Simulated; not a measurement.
# Zn, PBE: a self-consistent calculation at fixed positions

Program: an electronic-structure code (development build), plane waves with its own PAW datasets. The system is an isolated atom, molecule or cluster in a periodic box.

## Input

Lengths are in Å, energies in eV and positions fractional. Keys for the starting density, mixing and convergence are left out.

```yaml
crystal:
  lattice:
    - [7.290109, 0.0, 0.0]
    - [0.0, 6.891865, 0.0]
    - [0.0, 0.0, 8.096393]
  atoms:
    - { symbol: Zn, position: [0.43198, 0.373755, 0.779311] }
kpoints:
  mp_grid: { grid: [1, 1, 1], shift: [0.0, 0.0, 0.0] }
magnetization:
  spin_polarized: false
scf:
  occupations: { method: fermi_dirac }
  lower_state_search: "off"
hamiltonian:
  pseudopotentials: { kind: paw }
  xc: pbe
basis:
  ecutwfc: 420
```

## Result

- Free energy: -3317.9819 eV per cell, -3317.9819 eV per atom (its zero depends on the PAW datasets)
- Energy extrapolated to zero smearing: -3317.9819 eV per cell
- Valence electrons: 12
- k-points at the start of the run: 1
- Spin: not polarised

Electrons near each atom are the smooth valence density's integral over a sphere (radii in Å: Zn 1.40). The spheres may overlap, only waves up to 11 Å⁻¹ are summed, and the values aren't ionic charges.

| Atom | Electrons |
|---|---|
| Zn 1 | 10.81 |

Long-wave Fourier components of the smooth valence density, as its integral over the cell times exp(-iG·r), in electrons:

| h k l | d, Å | Re | Im |
|---|---|---|---|
| 0 0 1 | 8.096 | 2.06 | 11.1 |
| 1 0 0 | 7.290 | -10.1 | -4.61 |
| 0 1 0 | 6.892 | -7.73 | -7.85 |
| 1 0 1 | 5.418 | 2.53 | -10.2 |
| 1 0 -1 | 5.418 | -6.04 | 8.61 |
| 0 1 1 | 5.248 | 5.97 | -8.56 |
| 0 1 -1 | 5.248 | -8.65 | 5.84 |
| 1 1 0 | 5.008 | 3.54 | 9.68 |
| 1 -1 0 | 5.008 | 9.63 | -3.69 |
| 1 1 1 | 4.259 | -8.45 | 5.01 |
| 1 1 -1 | 4.259 | 9.69 | -1.62 |
| 1 -1 1 | 4.259 | 5.14 | 8.37 |
| 1 -1 -1 | 4.259 | -1.77 | -9.66 |
| 0 0 2 | 4.048 | -9.02 | 3.48 |

This state isn't known to be the ground state.
